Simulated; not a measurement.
# Ba2CaWO6, r2SCAN: a self-consistent calculation at fixed positions

Program: an electronic-structure code (development build), plane waves with its own PAW datasets. The cell matches entry 1563079 of the Crystallography Open Database, at 1.000 times its volume per atom.

## Input

Lengths are in Å, energies in eV and positions fractional. Keys for the starting density, mixing and convergence are left out.

```yaml
crystal:
  lattice:
    - [0.0, 5.936647, 0.0]
    - [5.936647, 0.0, 0.0]
    - [2.968323, 2.968323, -4.200217]
  atoms:
    - { symbol: Ba, position: [0.75, 0.25, 0.5] }
    - { symbol: Ba, position: [0.25, 0.75, 0.5] }
    - { symbol: Ca, position: [0.0, 0.0, 0.0] }
    - { symbol: W, position: [0.5, 0.5, 0.0] }
    - { symbol: O, position: [0.2733, 0.2733, 0.4534] }
    - { symbol: O, position: [0.7267, 0.7267, 0.5466] }
    - { symbol: O, position: [0.2793, 0.26188, 0.0] }
    - { symbol: O, position: [0.26188, 0.7207, 0.0] }
    - { symbol: O, position: [0.7207, 0.73812, 0.0] }
    - { symbol: O, position: [0.73812, 0.2793, 0.0] }
kpoints:
  mp_grid: { grid: [4, 4, 4], shift: [0.0, 0.0, 0.0] }
magnetization:
  spin_polarized: false
scf:
  occupations: { method: gaussian, width: 0.1251 }
  lower_state_search: "off"
hamiltonian:
  pseudopotentials: { kind: paw }
  xc: r2scan
basis:
  ecutwfc: 500
```

## Result

- Free energy: -27574.4984 eV per cell, -2757.4498 eV per atom (its zero depends on the PAW datasets)
- Energy extrapolated to zero smearing: -27574.4984 eV per cell
- Valence electrons: 80
- k-points at the start of the run: 14
- Spin: not polarised

Electrons near each atom are the smooth valence density's integral over a sphere (radii in Å: Ba 1.40, Ca 1.40, W 1.40, O 0.95). The spheres may overlap, only waves up to 11 Å⁻¹ are summed, and the values aren't ionic charges.

| Atom | Electrons |
|---|---|
| Ba 1 | 7.34 |
| Ba 2 | 7.34 |
| Ca 3 | 8.77 |
| W 4 | 13.50 |
| O 5 | 5.78 |
| O 6 | 5.78 |
| O 7 | 5.77 |
| O 8 | 5.77 |
| O 9 | 5.77 |
| O 10 | 5.77 |

Long-wave Fourier components of the smooth valence density, as the integral over the cell of the density times exp(-iG·r), in electrons:

| h k l | d, Å | Re | Im |
|---|---|---|---|
| 0 1 0 | 4.848 | -7.11 | 0.00 |
| 0 1 1 | 4.848 | -7.11 | 0.00 |
| 1 0 0 | 4.848 | -7.11 | 0.00 |
| 1 0 1 | 4.848 | -7.11 | 0.00 |
| 0 0 1 | 4.200 | 16.8 | 0.00 |
| 1 1 1 | 4.198 | 16.6 | 0.00 |
| 1 -1 0 | 4.198 | 16.6 | 0.00 |
| 1 1 0 | 2.969 | 10.9 | 0.00 |
| 1 1 2 | 2.969 | 10.9 | 0.00 |
| 1 -1 1 | 2.969 | 10.9 | 0.00 |
| 1 -1 -1 | 2.969 | 10.9 | 0.00 |
| 0 2 1 | 2.968 | 10.9 | 0.00 |
| 2 0 1 | 2.968 | 10.9 | 0.00 |
| 0 1 -1 | 2.533 | 0.46 | 0.00 |

This state isn't known to be the ground state.
